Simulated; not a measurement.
# Br2Li2O4H8, PBE: a self-consistent calculation at fixed positions

Program: an electronic-structure code (development build), plane waves with its own PAW datasets. The cell is strained, with displaced atoms. It was generated, and needn't be a real material.

## Input

Lengths are in Å, energies in eV and positions fractional. Keys for the starting density, mixing and convergence are left out.

```yaml
crystal:
  lattice:
    - [5.643927, -0.27918, -0.097618]
    - [2.510846, 5.575551, 0.207521]
    - [0.695553, 2.870002, 5.656365]
  atoms:
    - { symbol: Br, position: [0.25682, 0.119733, 0.234768] }
    - { symbol: Br, position: [0.741138, 0.88659, 0.765189] }
    - { symbol: Li, position: [0.313445, 0.375601, 0.478661] }
    - { symbol: Li, position: [0.691385, 0.631011, 0.508781] }
    - { symbol: O, position: [0.979659, 0.724081, 0.288745] }
    - { symbol: O, position: [0.010672, 0.277498, 0.712262] }
    - { symbol: O, position: [0.607712, 0.481285, 0.298503] }
    - { symbol: O, position: [0.3827, 0.522406, 0.714095] }
    - { symbol: H, position: [0.971809, 0.857801, 0.313514] }
    - { symbol: H, position: [0.019467, 0.134196, 0.692664] }
    - { symbol: H, position: [0.803838, 0.369999, 0.30501] }
    - { symbol: H, position: [0.19698, 0.628696, 0.690547] }
    - { symbol: H, position: [0.590874, 0.622899, 0.13551] }
    - { symbol: H, position: [0.407442, 0.391894, 0.852397] }
    - { symbol: H, position: [0.961504, 0.781563, 0.130116] }
    - { symbol: H, position: [0.02574, 0.223308, 0.870907] }
kpoints:
  mp_grid: { grid: [4, 4, 3], shift: [0.5, 0.5, 0.5] }
magnetization:
  spin_polarized: false
scf:
  occupations: { method: fermi_dirac }
  lower_state_search: "off"
hamiltonian:
  pseudopotentials: { kind: paw }
  xc: pbe
basis:
  ecutwfc: 420
```

## Result

- Free energy: -8379.2346 eV per cell, -523.7022 eV per atom (its zero depends on the PAW datasets)
- Energy extrapolated to zero smearing: -8379.2346 eV per cell
- Valence electrons: 52
- k-points at the start of the run: 24
- Spin: not polarised

Electrons near each atom are the smooth valence density's integral over a sphere (radii in Å: Br 1.40, Li 1.40, O 0.95, H 0.66). The spheres may overlap, only waves up to 11 Å⁻¹ are summed, and the values aren't ionic charges.

| Atom | Electrons |
|---|---|
| Br 1 | 6.11 |
| Br 2 | 6.11 |
| Li 3 | 2.87 |
| Li 4 | 2.91 |
| O 5 | 6.16 |
| O 6 | 6.12 |
| O 7 | 5.94 |
| O 8 | 6.12 |
| H 9 | 1.27 |
| H 10 | 1.16 |
| H 11 | 0.84 |
| H 12 | 0.99 |
| H 13 | 1.07 |
| H 14 | 1.50 |
| H 15 | 1.26 |
| H 16 | 1.25 |

Long-wave Fourier components of the smooth valence density, as its integral over the cell times exp(-iG·r), in electrons:

| h k l | d, Å | Re | Im |
|---|---|---|---|
| 0 0 1 | 5.535 | -8.47 | -0.01 |
| 1 0 0 | 5.219 | 2.36 | 0.17 |
| 0 1 1 | 5.173 | 10.5 | -0.03 |
| 0 1 0 | 4.955 | -9.18 | 0.11 |
| 1 1 0 | 4.554 | -0.88 | 0.27 |
| 1 1 1 | 4.311 | -2.77 | 0.57 |
| 1 0 -1 | 4.069 | 0.39 | -0.41 |
| 1 0 1 | 3.574 | 1.80 | -0.14 |
| 1 -1 -1 | 3.256 | 19.1 | 1.09 |
| 0 1 2 | 3.174 | -0.12 | -0.70 |
| 1 -1 0 | 3.062 | 14.1 | 0.45 |
| 1 1 -1 | 3.044 | -0.42 | -0.41 |
| 0 1 -1 | 3.023 | 0.64 | -0.06 |
| 1 2 1 | 3.005 | 1.62 | -0.15 |

This state isn't known to be the ground state.
